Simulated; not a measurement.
# Cs2Y2Zn2Te6, a composed functional: a self-consistent calculation at fixed positions

Program: an electronic-structure code (development build), plane waves with its own PAW datasets. The cell is strained, with displaced atoms. It was generated, and needn't be a real material.

## Input

Lengths are in Å, energies in eV and positions fractional. Keys for the starting density, mixing and convergence are left out.

```yaml
crystal:
  lattice:
    - [4.363134, 0.022998, 0.019143]
    - [2.137758, -8.265471, 0.152434]
    - [-0.050669, 0.198505, -11.584799]
  atoms:
    - { symbol: Cs, position: [0.722217, 0.524116, 0.751385] }
    - { symbol: Cs, position: [0.196017, 0.488161, 0.245002] }
    - { symbol: "Y", position: [0.035234, 0.985579, 0.982851] }
    - { symbol: "Y", position: [0.036583, 0.000404, 0.490473] }
    - { symbol: Zn, position: [0.489019, 0.079444, 0.757348] }
    - { symbol: Zn, position: [0.538244, 0.893815, 0.269392] }
    - { symbol: Te, position: [0.35345, 0.233338, 0.941848] }
    - { symbol: Te, position: [0.650165, 0.721279, 0.434461] }
    - { symbol: Te, position: [0.617469, 0.747154, 0.052751] }
    - { symbol: Te, position: [0.439702, 0.252357, 0.57757] }
    - { symbol: Te, position: [0.073425, 0.893662, 0.732156] }
    - { symbol: Te, position: [0.89557, 0.106648, 0.255946] }
kpoints:
  mp_grid: { grid: [4, 2, 2], shift: [0.0, 0.5, 0.0] }
magnetization:
  spin_polarized: false
scf:
  occupations: { method: fermi_dirac }
  lower_state_search: "off"
hamiltonian:
  pseudopotentials: { kind: paw }
  xc: { exchange: { rpw86: 0.57, b88: 0.43 }, correlation: lyp }
basis:
  ecutwfc: 420
```

## Result

- Free energy: -67944.6602 eV per cell, -5662.0550 eV per atom (its zero depends on the PAW datasets)
- Energy extrapolated to zero smearing: -67944.6600 eV per cell
- Valence electrons: 160
- k-points at the start of the run: 8
- Spin: not polarised

Electrons near each atom are the smooth valence density's integral over a sphere (radii in Å: Cs 1.40, Y 1.40, Zn 1.40, Te 1.40). The spheres may overlap, only waves up to 11 Å⁻¹ are summed, and the values aren't ionic charges.

| Atom | Electrons |
|---|---|
| Cs 1 | 6.68 |
| Cs 2 | 6.68 |
| Y 3 | 8.84 |
| Y 4 | 8.80 |
| Zn 5 | 11.44 |
| Zn 6 | 11.32 |
| Te 7 | 14.31 |
| Te 8 | 14.27 |
| Te 9 | 14.24 |
| Te 10 | 14.26 |
| Te 11 | 14.34 |
| Te 12 | 14.25 |

Long-wave Fourier components of the smooth valence density, as its integral over the cell times exp(-iG·r), in electrons:

| h k l | d, Å | Re | Im |
|---|---|---|---|
| 0 0 1 | 11.579 | -1.64 | 2.01 |
| 0 1 0 | 8.273 | 44.6 | 2.80 |
| 0 1 -1 | 6.844 | -13.7 | -3.92 |
| 0 1 1 | 6.624 | 15.8 | 2.16 |
| 0 0 2 | 5.790 | -5.81 | 3.52 |
| 0 1 -2 | 4.822 | -8.63 | -2.48 |
| 0 1 2 | 4.668 | -13.5 | 4.71 |
| 1 0 0 | 4.230 | -18.8 | 4.43 |
| 1 1 0 | 4.207 | -12.7 | -0.92 |
| 0 2 0 | 4.136 | -10.3 | -5.00 |
| 1 1 -1 | 3.977 | 8.51 | -5.57 |
| 1 0 1 | 3.973 | 18.2 | -9.34 |
| 1 0 -1 | 3.973 | -17.7 | -2.88 |
| 0 2 -1 | 3.939 | 2.64 | -2.04 |

This state isn't known to be the ground state.
